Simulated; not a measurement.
# CrS2Li, B3LYP: a self-consistent calculation at fixed positions

Program: an electronic-structure code (development build), plane waves with its own PAW datasets. The cell is strained, with displaced atoms. It was generated, and needn't be a real material.

## Input

Lengths are in Å, energies in eV and positions fractional. Keys for the starting density, mixing and convergence are left out.

```yaml
crystal:
  lattice:
    - [1.744231, 3.005459, -0.007577]
    - [-1.677607, 2.966994, -0.010371]
    - [0.004867, -0.01805, 5.88056]
  atoms:
    - { symbol: Cr, position: [0.010948, 0.010606, 0.009591], spin: 3.0 }
    - { symbol: S, position: [0.356534, 0.311666, 0.237302] }
    - { symbol: S, position: [0.671836, 0.661289, 0.782566] }
    - { symbol: Li, position: [0.972483, 0.00214, 0.47872] }
kpoints:
  mp_grid: { grid: [4, 4, 2], shift: [0, 0, 0] }
magnetization:
  spin_polarized: true
scf:
  occupations: { method: fermi_dirac, width: 0.0356 }
hamiltonian:
  pseudopotentials: { kind: paw }
  xc: b3lyp
basis:
  ecutwfc: 420
```

## Result

The hybrid ran on the mesh above. Its free energy and density were then corrected to a 6×6×3 mesh, by adding the change that a BLYP run showed between the two meshes.

- Free energy: -5406.9420 eV per cell, -1351.7355 eV per atom (its zero depends on the PAW datasets)
- Valence electrons: 29
- k-points at the start of the run: 20
- Spin: collinear
- Total spin moment of the cell: about 3.0 μB

Electrons near each atom are the smooth valence density's integral over a sphere (radii in Å: Cr 1.40, S 1.32, Li 1.40). The spheres may overlap, only waves up to 11 Å⁻¹ are summed, and the values aren't ionic charges. The spin moments are the program's own, from other spheres that don't overlap.

| Atom | Electrons | Spin moment, μB |
|---|---|---|
| Cr 1 | 13.49 | 2.73 |
| S 2 | 5.59 | -0.03 |
| S 3 | 5.53 | -0.05 |
| Li 4 | 2.91 | 0.00 |

Long-wave Fourier components of the smooth valence density, as the integral over the cell of the density times exp(-iG·r), in electrons:

| h k l | d, Å | Re | Im |
|---|---|---|---|
| 0 0 1 | 5.880 | 11.2 | -1.16 |
| 1 0 0 | 2.998 | 8.19 | -0.06 |
| 1 1 0 | 2.986 | 8.40 | -0.94 |
| 0 0 2 | 2.940 | 5.96 | 0.03 |
| 0 1 0 | 2.940 | 8.67 | -0.86 |
| 1 0 -1 | 2.672 | 10.1 | -0.23 |
| 1 0 1 | 2.669 | 3.03 | -1.05 |
| 1 1 -1 | 2.669 | 2.85 | -0.95 |
| 1 1 1 | 2.656 | 10.1 | -2.42 |
| 0 1 -1 | 2.635 | 10.2 | 0.72 |
| 0 1 1 | 2.625 | 2.81 | -1.39 |
| 1 1 -2 | 2.101 | 8.92 | -0.25 |
| 1 0 -2 | 2.101 | 10.0 | 0.28 |
| 1 0 2 | 2.097 | 8.74 | -0.76 |

This state isn't known to be the ground state. The atoms' spin moments are those before the correction to the finer mesh. A hybrid can settle in a wrong state on a partly filled d or f shell, so these values are doubtful.
